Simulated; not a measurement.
# Ga4Mn12N4F, r2SCAN: a self-consistent calculation at fixed positions

Program: an electronic-structure code (development build), plane waves with its own PAW datasets. The cell is a crystal's, with a point defect. It was generated, and needn't be a real material.

## Input

Lengths are in Å, energies in eV and positions fractional. Keys for the starting density, mixing and convergence are left out.

```yaml
crystal:
  lattice:
    - [7.721117, 4.039584, 0.221378]
    - [-0.152554, 8.384276, 0.080267]
    - [0.090622, 0.040134, 4.043458]
  atoms:
    - { symbol: Ga, position: [0.973073, 0.01564, 0.995077] }
    - { symbol: Ga, position: [0.008711, 0.526986, 0.984844] }
    - { symbol: Ga, position: [0.493364, 0.272569, 0.006795] }
    - { symbol: Ga, position: [0.50872, 0.774593, 0.971175] }
    - { symbol: Mn, position: [0.011163, 0.231254, 0.463569], spin: 4.5 }
    - { symbol: Mn, position: [0.966239, 0.779394, 0.511705], spin: -4.5 }
    - { symbol: Mn, position: [0.489391, 0.989336, 0.545335], spin: -4.5 }
    - { symbol: Mn, position: [0.482533, 0.510478, 0.436959], spin: -4.5 }
    - { symbol: Mn, position: [0.264877, 0.340784, 0.450559], spin: -4.5 }
    - { symbol: Mn, position: [0.252351, 0.887108, 0.520703], spin: -4.5 }
    - { symbol: Mn, position: [0.751989, 0.117421, 0.546715], spin: 4.5 }
    - { symbol: Mn, position: [0.746456, 0.619839, 0.480447], spin: -4.5 }
    - { symbol: Mn, position: [0.253211, 0.114271, 0.997999], spin: 4.5 }
    - { symbol: Mn, position: [0.267989, 0.630657, 0.976328], spin: 4.5 }
    - { symbol: Mn, position: [0.767662, 0.355715, 0.984391], spin: 4.5 }
    - { symbol: Mn, position: [0.752179, 0.870751, 0.985931], spin: 4.5 }
    - { symbol: "N", position: [0.251491, 0.106424, 0.491128] }
    - { symbol: "N", position: [0.248729, 0.619345, 0.507051] }
    - { symbol: "N", position: [0.787052, 0.347645, 0.558508] }
    - { symbol: "N", position: [0.735787, 0.878061, 0.536762] }
    - { symbol: F, position: [0.0173, 0.272725, 0.025696] }
kpoints:
  mp_grid: { grid: [3, 3, 5], shift: [0.5, 0.0, 0.5] }
magnetization:
  spin_polarized: true
scf:
  occupations: { method: fermi_dirac }
hamiltonian:
  pseudopotentials: { kind: paw }
  xc: r2scan
basis:
  ecutwfc: 500
```

## Result

- Free energy: -64359.1516 eV per cell, -3064.7215 eV per atom (its zero depends on the PAW datasets)
- Energy extrapolated to zero smearing: -64358.9760 eV per cell
- Valence electrons: 259
- k-points at the start of the run: 23
- Spin: collinear

Electrons near each atom are the smooth valence density's integral over a sphere (radii in Å: Ga 1.40, Mn 1.40, N 1.02, F 0.96). The spheres may overlap, only waves up to 11 Å⁻¹ are summed, and the values aren't ionic charges. The spin moments are the program's own, from other spheres that don't overlap.

| Atom | Electrons | Spin moment, μB |
|---|---|---|
| Ga 1 | 12.22 | -0.05 |
| Ga 2 | 12.10 | 0.03 |
| Ga 3 | 12.16 | 0.00 |
| Ga 4 | 12.24 | 0.04 |
| Mn 5 | 15.77 | 2.78 |
| Mn 6 | 14.85 | -2.86 |
| Mn 7 | 15.08 | -2.78 |
| Mn 8 | 14.67 | -3.03 |
| Mn 9 | 14.42 | -3.25 |
| Mn 10 | 14.72 | -2.95 |
| Mn 11 | 14.57 | 3.12 |
| Mn 12 | 14.31 | -3.40 |
| Mn 13 | 15.00 | 3.10 |
| Mn 14 | 14.57 | 3.13 |
| Mn 15 | 15.14 | 2.72 |
| Mn 16 | 14.89 | 2.75 |
| N 17 | 5.32 | 0.04 |
| N 18 | 5.02 | 0.00 |
| N 19 | 5.22 | -0.03 |
| N 20 | 5.26 | 0.01 |
| F 21 | 6.97 | 0.15 |

Long-wave Fourier components of the smooth valence density, as its integral over the cell times exp(-iG·r), in electrons:

| h k l | d, Å | Re | Im |
|---|---|---|---|
| 1 0 0 | 7.787 | 5.07 | 0.24 |
| 0 1 0 | 7.500 | 9.71 | -6.61 |
| 1 1 0 | 7.263 | -2.53 | -8.83 |
| 1 -1 0 | 4.491 | 7.53 | 10.8 |
| 2 1 0 | 4.339 | -4.68 | -3.16 |
| 1 2 0 | 4.189 | -29.8 | -9.80 |
| 0 0 1 | 4.040 | -13.5 | 5.18 |
| 2 0 0 | 3.894 | -17.1 | 17.8 |
| 0 2 0 | 3.750 | -8.41 | 2.26 |
| 1 0 1 | 3.655 | -2.07 | 0.30 |
| 2 2 0 | 3.631 | -5.05 | 8.03 |
| 1 1 1 | 3.591 | -1.56 | -0.16 |
| 0 1 -1 | 3.562 | 2.00 | -17.4 |
| 0 1 1 | 3.551 | -14.0 | 7.30 |

This state isn't known to be the ground state.
